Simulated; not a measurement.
# Au4Ba2P8, PBE: a self-consistent calculation at fixed positions

Program: an electronic-structure code (development build), plane waves with its own PAW datasets. The cell is strained, with displaced atoms. It was generated, and needn't be a real material.

## Input

Lengths are in Å, energies in eV and positions fractional. Keys for the starting density, mixing and convergence are left out.

```yaml
crystal:
  lattice:
    - [-3.001083, 4.521113, 0.128336]
    - [2.92323, 0.258938, 11.083261]
    - [3.106641, 4.598696, 0.050389]
  atoms:
    - { symbol: Au, position: [0.264363, 0.576852, 0.956631] }
    - { symbol: Au, position: [0.929743, 0.919645, 0.33266] }
    - { symbol: Au, position: [0.679748, 0.432808, 0.034497] }
    - { symbol: Au, position: [0.028786, 0.073672, 0.73587] }
    - { symbol: Ba, position: [0.151511, 0.23936, 0.1131] }
    - { symbol: Ba, position: [0.891836, 0.761045, 0.88583] }
    - { symbol: P, position: [0.088784, 0.595458, 0.41072] }
    - { symbol: P, position: [0.471752, 0.595405, 0.492848] }
    - { symbol: P, position: [0.495532, 0.898138, 0.465727] }
    - { symbol: P, position: [0.362383, 0.912314, 0.124216] }
    - { symbol: P, position: [0.823879, 0.403492, 0.611077] }
    - { symbol: P, position: [0.564547, 0.390067, 0.521768] }
    - { symbol: P, position: [0.460411, 0.091017, 0.507974] }
    - { symbol: P, position: [0.642332, 0.100992, 0.871184] }
kpoints:
  mp_grid: { grid: [4, 2, 4], shift: [0.5, 0.0, 0.0] }
magnetization:
  spin_polarized: false
scf:
  occupations: { method: fermi_dirac }
  lower_state_search: "off"
hamiltonian:
  pseudopotentials: { kind: paw }
  xc: pbe
basis:
  ecutwfc: 420
```

## Result

- Free energy: -70542.2051 eV per cell, -5038.7289 eV per atom (its zero depends on the PAW datasets)
- Energy extrapolated to zero smearing: -70542.1729 eV per cell
- Valence electrons: 136
- k-points at the start of the run: 16
- Spin: not polarised

Electrons near each atom are the smooth valence density's integral over a sphere (radii in Å: Au 1.40, Ba 1.40, P 1.39). The spheres may overlap, only waves up to 11 Å⁻¹ are summed, and the values aren't ionic charges.

| Atom | Electrons |
|---|---|
| Au 1 | 17.98 |
| Au 2 | 18.26 |
| Au 3 | 17.97 |
| Au 4 | 18.44 |
| Ba 5 | 7.35 |
| Ba 6 | 7.37 |
| P 7 | 4.62 |
| P 8 | 4.59 |
| P 9 | 5.02 |
| P 10 | 4.85 |
| P 11 | 5.62 |
| P 12 | 5.42 |
| P 13 | 4.83 |
| P 14 | 5.17 |

Long-wave Fourier components of the smooth valence density, as its integral over the cell times exp(-iG·r), in electrons:

| h k l | d, Å | Re | Im |
|---|---|---|---|
| 0 1 0 | 11.113 | 0.99 | 1.27 |
| 0 2 0 | 5.556 | 34.9 | -0.23 |
| 0 1 1 | 5.001 | -18.5 | -2.28 |
| 0 0 1 | 4.999 | 16.5 | 3.17 |
| 1 0 0 | 4.937 | 16.8 | 2.40 |
| 1 -1 0 | 4.847 | 20.3 | -2.33 |
| 1 0 1 | 4.556 | -0.33 | -1.08 |
| 1 1 1 | 4.276 | 14.6 | 5.94 |
| 1 1 0 | 4.237 | 31.2 | 5.53 |
| 0 2 1 | 4.221 | 28.8 | -4.39 |
| 0 1 -1 | 4.216 | -32.8 | -2.80 |
| 1 -1 1 | 4.158 | -12.5 | -0.44 |
| 1 -2 0 | 4.073 | 31.8 | 7.82 |
| 0 3 0 | 3.704 | -3.76 | 0.91 |

This state isn't known to be the ground state.
